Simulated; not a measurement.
# S2CBH3, PBE: a self-consistent calculation at fixed positions

Program: an electronic-structure code (development build), plane waves with its own PAW datasets. The system is an isolated atom, molecule or cluster in a periodic box.

## Input

Lengths are in Å, energies in eV and positions fractional. Keys for the starting density, mixing and convergence are left out.

```yaml
crystal:
  lattice:
    - [13.719334, 0.0, 0.0]
    - [0.0, 14.590143, 0.0]
    - [0.0, 0.0, 14.950859]
  atoms:
    - { symbol: S, position: [0.426813134, 0.394483003, 0.591675578] }
    - { symbol: C, position: [0.477353395, 0.47435871, 0.552166118] }
    - { symbol: S, position: [0.50552217, 0.581228001, 0.60669266] }
    - { symbol: B, position: [0.501877075, 0.467616063, 0.441810442] }
    - { symbol: H, position: [0.419522056, 0.605516997, 0.615034602] }
    - { symbol: H, position: [0.445541764, 0.481968531, 0.384965398] }
    - { symbol: H, position: [0.580477944, 0.453170256, 0.422675833] }
kpoints:
  mp_grid: { grid: [1, 1, 1], shift: [0.0, 0.0, 0.0] }
magnetization:
  spin_polarized: false
scf:
  occupations: { method: gaussian, width: 0.081 }
  lower_state_search: "off"
hamiltonian:
  pseudopotentials: { kind: paw }
  xc: pbe
basis:
  ecutwfc: 420
```

## Result

- Free energy: -2255.5926 eV per cell, -322.2275 eV per atom (its zero depends on the PAW datasets)
- Energy extrapolated to zero smearing: -2255.5926 eV per cell
- Valence electrons: 22
- k-points at the start of the run: 1
- Spin: not polarised

Electrons near each atom are the smooth valence density's integral over a sphere (radii in Å: S 1.32, C 1.06, B 1.15, H 0.66). The spheres may overlap, only waves up to 11 Å⁻¹ are summed, and the values aren't ionic charges.

| Atom | Electrons |
|---|---|
| S 1 | 5.90 |
| C 2 | 4.41 |
| S 3 | 5.76 |
| B 4 | 3.21 |
| H 5 | 0.87 |
| H 6 | 0.80 |
| H 7 | 0.84 |

Long-wave Fourier components of the smooth valence density, as its integral over the cell times exp(-iG·r), in electrons:

| h k l | d, Å | Re | Im |
|---|---|---|---|
| 0 0 1 | 14.951 | -18.1 | 6.52 |
| 0 1 0 | 14.590 | -19.0 | -1.77 |
| 1 0 0 | 13.719 | -20.3 | -3.16 |
| 0 1 1 | 10.442 | 15.3 | -3.36 |
| 0 1 -1 | 10.442 | 16.1 | 6.86 |
| 1 0 1 | 10.108 | 18.4 | -3.42 |
| 1 0 -1 | 10.108 | 15.0 | 8.50 |
| 1 1 0 | 9.995 | 16.2 | 3.84 |
| 1 -1 0 | 9.995 | 18.9 | 1.13 |
| 1 1 1 | 8.309 | -14.2 | 0.52 |
| 1 1 -1 | 8.309 | -12.6 | -7.32 |
| 1 -1 1 | 8.309 | -17.5 | 4.87 |
| 1 -1 -1 | 8.309 | -13.8 | -6.07 |
| 0 0 2 | 7.475 | 8.86 | -9.46 |

This state isn't known to be the ground state.
